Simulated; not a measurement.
# TeAg2V3I6, r2SCAN +U: a self-consistent calculation at fixed positions

Program: an electronic-structure code (development build), plane waves with its own PAW datasets. The cell is a known structure type with other elements put in, at an estimated volume. It was generated, and needn't be a real material.

## Input

Lengths are in Å, energies in eV and positions fractional. Keys for the starting density, mixing and convergence are left out.

```yaml
crystal:
  lattice:
    - [3.245048, 5.620587, 0.0]
    - [-3.245048, 5.620587, 0.0]
    - [0.0, 0.0, 9.410036]
  atoms:
    - { symbol: Te, position: [0.0, 0.0, 0.0] }
    - { symbol: Ag, position: [0.3333, 0.3334, 0.0] }
    - { symbol: Ag, position: [0.6667, 0.6666, 0.0] }
    - { symbol: V, position: [0.3409, 0.6591, 0.5] }
    - { symbol: V, position: [0.6591, 0.0, 0.5] }
    - { symbol: V, position: [0.0, 0.3409, 0.5] }
    - { symbol: I, position: [0.6667, 0.6666, 0.3153] }
    - { symbol: I, position: [0.6666, 0.6667, 0.6847] }
    - { symbol: I, position: [0.3333, 0.3334, 0.3153] }
    - { symbol: I, position: [0.3333, 0.3333, 0.6847] }
    - { symbol: I, position: [0.0, 0.0, 0.3254] }
    - { symbol: I, position: [0.0, 0.0, 0.6746] }
kpoints:
  mp_grid: { grid: [3, 3, 2], shift: [0.0, 0.0, 0.0] }
magnetization:
  spin_polarized: false
scf:
  occupations: { method: fermi_dirac }
  lower_state_search: "off"
hamiltonian:
  pseudopotentials: { kind: paw }
  xc: r2scan
  hubbard:
    projectors: all-electron-ortho-atomic
    sites: [{ species: Ag, l: d, u_eff: 3.68 }]
basis:
  ecutwfc: 500
```

## Result

- Free energy: -76119.1905 eV per cell, -6343.2659 eV per atom (its zero depends on the PAW datasets)
- Energy extrapolated to zero smearing: -76118.9121 eV per cell
- Valence electrons: 195
- k-points at the start of the run: 8
- Spin: not polarised

Electrons near each atom are the smooth valence density's integral over a sphere (radii in Å: Te 1.40, Ag 1.40, V 1.40, I 1.40). The spheres may overlap, only waves up to 11 Å⁻¹ are summed, and the values aren't ionic charges.

| Atom | Electrons |
|---|---|
| Te 1 | 13.97 |
| Ag 2 | 17.82 |
| Ag 3 | 17.82 |
| V 4 | 12.03 |
| V 5 | 12.03 |
| V 6 | 12.03 |
| I 7 | 15.18 |
| I 8 | 15.19 |
| I 9 | 15.18 |
| I 10 | 15.19 |
| I 11 | 15.18 |
| I 12 | 15.18 |

Eigenvalues of the Hubbard occupation matrices (for one spin):

- Ag 2 4d: 0.99 1.00 1.00 1.00 1.00
- Ag 3 4d: 0.99 1.00 1.00 1.00 1.00

Long-wave Fourier components of the smooth valence density, as its integral over the cell times exp(-iG·r), in electrons:

| h k l | d, Å | Re | Im |
|---|---|---|---|
| 0 0 1 | 9.410 | -25.5 | 0.00 |
| 0 1 0 | 5.621 | -4.12 | 0.00 |
| 1 0 0 | 5.621 | -4.10 | 0.00 |
| 1 1 0 | 5.621 | -4.10 | 0.00 |
| 0 1 1 | 4.825 | -3.96 | 0.01 |
| 0 1 -1 | 4.825 | -3.96 | -0.01 |
| 1 0 1 | 4.825 | -3.94 | -0.01 |
| 1 0 -1 | 4.825 | -3.95 | 0.01 |
| 1 1 1 | 4.825 | -3.94 | -0.01 |
| 1 1 -1 | 4.825 | -3.95 | 0.01 |
| 0 0 2 | 4.705 | 24.1 | 0.00 |
| 0 1 2 | 3.608 | -1.77 | -0.01 |
| 0 1 -2 | 3.608 | -1.77 | 0.01 |
| 1 0 2 | 3.608 | -1.76 | 0.01 |

This state isn't known to be the ground state.
